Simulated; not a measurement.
# Ba2Tb2F12, a composed functional: a self-consistent calculation at fixed positions

Program: an electronic-structure code (development build), plane waves with its own PAW datasets. The cell matches entry 2006096 of the Crystallography Open Database, at 1.006 times its volume per atom.

## Input

Lengths are in Å, energies in eV and positions fractional. Keys for the starting density, mixing and convergence are left out.

```yaml
crystal:
  lattice:
    - [3.888423, 5.768253, 0.0]
    - [3.888423, -5.768253, 0.0]
    - [0.0, 0.0, -5.534677]
  atoms:
    - { symbol: Ba, position: [0.25, 0.75, 0.55642] }
    - { symbol: Ba, position: [0.75, 0.25, 0.44358] }
    - { symbol: Tb, position: [0.25, 0.25, 0.0] }
    - { symbol: Tb, position: [0.75, 0.75, 0.0] }
    - { symbol: F, position: [0.43, 0.57, 0.8443] }
    - { symbol: F, position: [0.07, 0.93, 0.8443] }
    - { symbol: F, position: [0.57, 0.43, 0.1557] }
    - { symbol: F, position: [0.93, 0.07, 0.1557] }
    - { symbol: F, position: [0.6779, 0.9341, 0.7459] }
    - { symbol: F, position: [0.8221, 0.5659, 0.7459] }
    - { symbol: F, position: [0.9341, 0.6779, 0.2541] }
    - { symbol: F, position: [0.5659, 0.8221, 0.2541] }
    - { symbol: F, position: [0.3221, 0.0659, 0.2541] }
    - { symbol: F, position: [0.1779, 0.4341, 0.2541] }
    - { symbol: F, position: [0.0659, 0.3221, 0.7459] }
    - { symbol: F, position: [0.4341, 0.1779, 0.7459] }
kpoints:
  mp_grid: { grid: [3, 3, 3], shift: [0.0, 0.0, 0.0] }
magnetization:
  spin_polarized: false
scf:
  occupations: { method: methfessel_paxton, width: 0.0586 }
  lower_state_search: "off"
hamiltonian:
  pseudopotentials: { kind: paw }
  xc:
    exchange: { pbe: { weight: 1.0, kappa: 0.496, mu: 0.2402 } }
    correlation: lda
basis:
  ecutwfc: 420
```

## Result

- Free energy: -41916.6378 eV per cell, -2619.7899 eV per atom (its zero depends on the PAW datasets)
- Energy extrapolated to zero smearing: -41916.6375 eV per cell
- Valence electrons: 142
- k-points at the start of the run: 8
- Spin: not polarised

Electrons near each atom are the smooth valence density's integral over a sphere (radii in Å: Ba 1.40, Tb 1.40, F 0.96). The spheres may overlap, only waves up to 11 Å⁻¹ are summed, and the values aren't ionic charges.

| Atom | Electrons |
|---|---|
| Ba 1 | 7.34 |
| Ba 2 | 7.34 |
| Tb 3 | 17.09 |
| Tb 4 | 17.09 |
| F 5 | 6.73 |
| F 6 | 6.73 |
| F 7 | 6.73 |
| F 8 | 6.73 |
| F 9 | 6.71 |
| F 10 | 6.71 |
| F 11 | 6.71 |
| F 12 | 6.71 |
| F 13 | 6.71 |
| F 14 | 6.71 |
| F 15 | 6.71 |
| F 16 | 6.71 |

Long-wave Fourier components of the smooth valence density, as its integral over the cell times exp(-iG·r), in electrons:

| h k l | d, Å | Re | Im |
|---|---|---|---|
| 1 -1 0 | 5.768 | 32.6 | 0.00 |
| 0 0 1 | 5.535 | 31.8 | 0.00 |
| 0 1 1 | 4.200 | -0.17 | 0.00 |
| 0 1 -1 | 4.200 | 0.17 | 0.00 |
| 1 0 1 | 4.200 | 0.17 | 0.00 |
| 1 0 -1 | 4.200 | -0.17 | 0.00 |
| 1 -1 1 | 3.994 | 45.9 | 0.00 |
| 1 -1 -1 | 3.994 | 45.9 | 0.00 |
| 1 1 0 | 3.888 | -29.8 | 0.00 |
| 0 2 0 | 3.224 | -16.1 | 0.00 |
| 2 0 0 | 3.224 | -16.1 | 0.00 |
| 1 1 1 | 3.182 | -17.6 | 0.00 |
| 1 1 -1 | 3.182 | -17.6 | 0.00 |
| 1 -2 1 | 2.926 | 5.21 | 0.00 |

A later search on this cell and these settings reached a state 6.3 meV per atom lower, so the state above isn't the ground state.
